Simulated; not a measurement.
# Tl2, a composed functional: a self-consistent calculation at fixed positions

Program: an electronic-structure code (development build), plane waves with its own PAW datasets. The cell matches entry 9008518 of the Crystallography Open Database, at 1.041 times its volume per atom.

## Input

Lengths are in Å, energies in eV and positions fractional. Keys for the starting density, mixing and convergence are left out.

```yaml
crystal:
  lattice:
    - [3.48464595, 0.0, 0.0]
    - [-1.74232297, 3.01779664, 0.0]
    - [0.0, 0.0, 5.55232417]
  atoms:
    - { symbol: Tl, position: [0.33333, 0.66667, 0.25] }
    - { symbol: Tl, position: [0.66666, 0.33333, 0.75] }
kpoints:
  mp_grid: { grid: [6, 6, 3], shift: [0.0, 0.0, 0.5] }
magnetization:
  spin_polarized: false
scf:
  occupations: { method: fermi_dirac }
  lower_state_search: "off"
hamiltonian:
  pseudopotentials: { kind: paw }
  xc: { exchange: { rpbe: 0.33, slater: 0.67 }, correlation: lda }
basis:
  ecutwfc: 420
```

## Result

- Free energy: -22562.7134 eV per cell, -11281.3567 eV per atom (its zero depends on the PAW datasets)
- Energy extrapolated to zero smearing: -22562.7026 eV per cell
- Valence electrons: 26
- k-points at the start of the run: 14
- Spin: not polarised

Electrons near each atom are the smooth valence density's integral over a sphere (radii in Å: Tl 1.40). The spheres may overlap, only waves up to 11 Å⁻¹ are summed, and the values aren't ionic charges.

| Atom | Electrons |
|---|---|
| Tl 1 | 11.26 |
| Tl 2 | 11.26 |

Long-wave Fourier components of the smooth valence density, as its integral over the cell times exp(-iG·r), in electrons:

| h k l | d, Å | Re | Im |
|---|---|---|---|
| 0 1 0 | 3.018 | -6.96 | 0.00 |
| 1 0 0 | 3.018 | -6.96 | 0.00 |
| 1 -1 0 | 3.018 | -6.96 | 0.00 |
| 0 0 2 | 2.776 | -12.6 | 0.00 |
| 0 1 1 | 2.651 | 10.3 | 0.00 |
| 0 1 -1 | 2.651 | -10.3 | 0.00 |
| 1 0 1 | 2.651 | -10.3 | 0.00 |
| 1 0 -1 | 2.651 | 10.3 | 0.00 |
| 1 -1 1 | 2.651 | 10.3 | 0.00 |
| 1 -1 -1 | 2.651 | -10.3 | 0.00 |
| 0 1 2 | 2.043 | 3.96 | 0.00 |
| 0 1 -2 | 2.043 | 3.96 | 0.00 |
| 1 0 2 | 2.043 | 3.96 | 0.00 |
| 1 0 -2 | 2.043 | 3.96 | 0.00 |

This state isn't known to be the ground state.
